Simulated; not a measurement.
# Tb2Cl2O4H4, PBE: a self-consistent calculation at fixed positions

Program: an electronic-structure code (development build), plane waves with its own PAW datasets. The cell is disordered. It was generated, and needn't be a real material.

## Input

Lengths are in Å, energies in eV and positions fractional. Keys for the starting density, mixing and convergence are left out.

```yaml
crystal:
  lattice:
    - [5.434678, -0.774618, -0.481266]
    - [0.324843, 4.647138, 0.460558]
    - [-0.198723, -0.760246, 5.610573]
  atoms:
    - { symbol: Tb, position: [0.039355, 0.585556, 0.188674] }
    - { symbol: Tb, position: [0.561128, 0.054292, 0.184367] }
    - { symbol: Cl, position: [0.723043, 0.540022, 0.73542] }
    - { symbol: Cl, position: [0.174453, 0.618145, 0.703082] }
    - { symbol: O, position: [0.448733, 0.533112, 0.962232] }
    - { symbol: O, position: [0.926314, 0.263948, 0.555635] }
    - { symbol: H, position: [0.99111, 0.929003, 0.719384] }
    - { symbol: H, position: [0.52466, 0.012007, 0.617133] }
    - { symbol: O, position: [0.418714, 0.44845, 0.490889] }
    - { symbol: O, position: [0.234012, 0.13729, 0.593078] }
    - { symbol: H, position: [0.912071, 0.929297, 0.484413] }
    - { symbol: H, position: [0.344041, 0.829416, 0.497711] }
kpoints:
  mp_grid: { grid: [4, 4, 3], shift: [0.0, 0.0, 0.5] }
magnetization:
  spin_polarized: false
scf:
  occupations: { method: fermi_dirac }
  lower_state_search: "off"
hamiltonian:
  pseudopotentials: { kind: paw }
  xc: pbe
basis:
  ecutwfc: 420
```

## Result

- Free energy: -24353.7340 eV per cell, -2029.4778 eV per atom (its zero depends on the PAW datasets)
- Energy extrapolated to zero smearing: -24352.8690 eV per cell
- Valence electrons: 80
- k-points at the start of the run: 26
- Spin: not polarised

Electrons near each atom are the smooth valence density's integral over a sphere (radii in Å: Tb 1.40, Cl 1.28, O 0.95, H 0.66). The spheres may overlap, only waves up to 11 Å⁻¹ are summed, and the values aren't ionic charges.

| Atom | Electrons |
|---|---|
| Tb 1 | 16.82 |
| Tb 2 | 16.75 |
| Cl 3 | 6.25 |
| Cl 4 | 6.37 |
| O 5 | 5.50 |
| O 6 | 5.46 |
| H 7 | 0.49 |
| H 8 | 0.53 |
| O 9 | 5.47 |
| O 10 | 5.37 |
| H 11 | 0.56 |
| H 12 | 0.55 |

Long-wave Fourier components of the smooth valence density, as its integral over the cell times exp(-iG·r), in electrons:

| h k l | d, Å | Re | Im |
|---|---|---|---|
| 0 0 1 | 5.630 | -2.23 | -11.1 |
| 1 0 0 | 5.462 | -2.09 | -4.86 |
| 0 1 0 | 4.661 | -12.3 | -0.96 |
| 1 0 -1 | 4.145 | -8.65 | 2.93 |
| 1 0 1 | 3.728 | -2.22 | 6.09 |
| 1 -1 0 | 3.703 | -18.0 | -1.05 |
| 0 1 -1 | 3.676 | -3.60 | 15.3 |
| 0 1 1 | 3.510 | -0.49 | 2.86 |
| 1 1 0 | 3.407 | -10.8 | 14.1 |
| 1 -1 -1 | 3.144 | -8.67 | -23.2 |
| 1 1 -1 | 3.053 | -23.0 | -6.97 |
| 1 -1 1 | 3.046 | -9.83 | 20.0 |
| 0 0 2 | 2.815 | -7.72 | -22.6 |
| 1 1 1 | 2.794 | 12.5 | 23.6 |

This state isn't known to be the ground state.
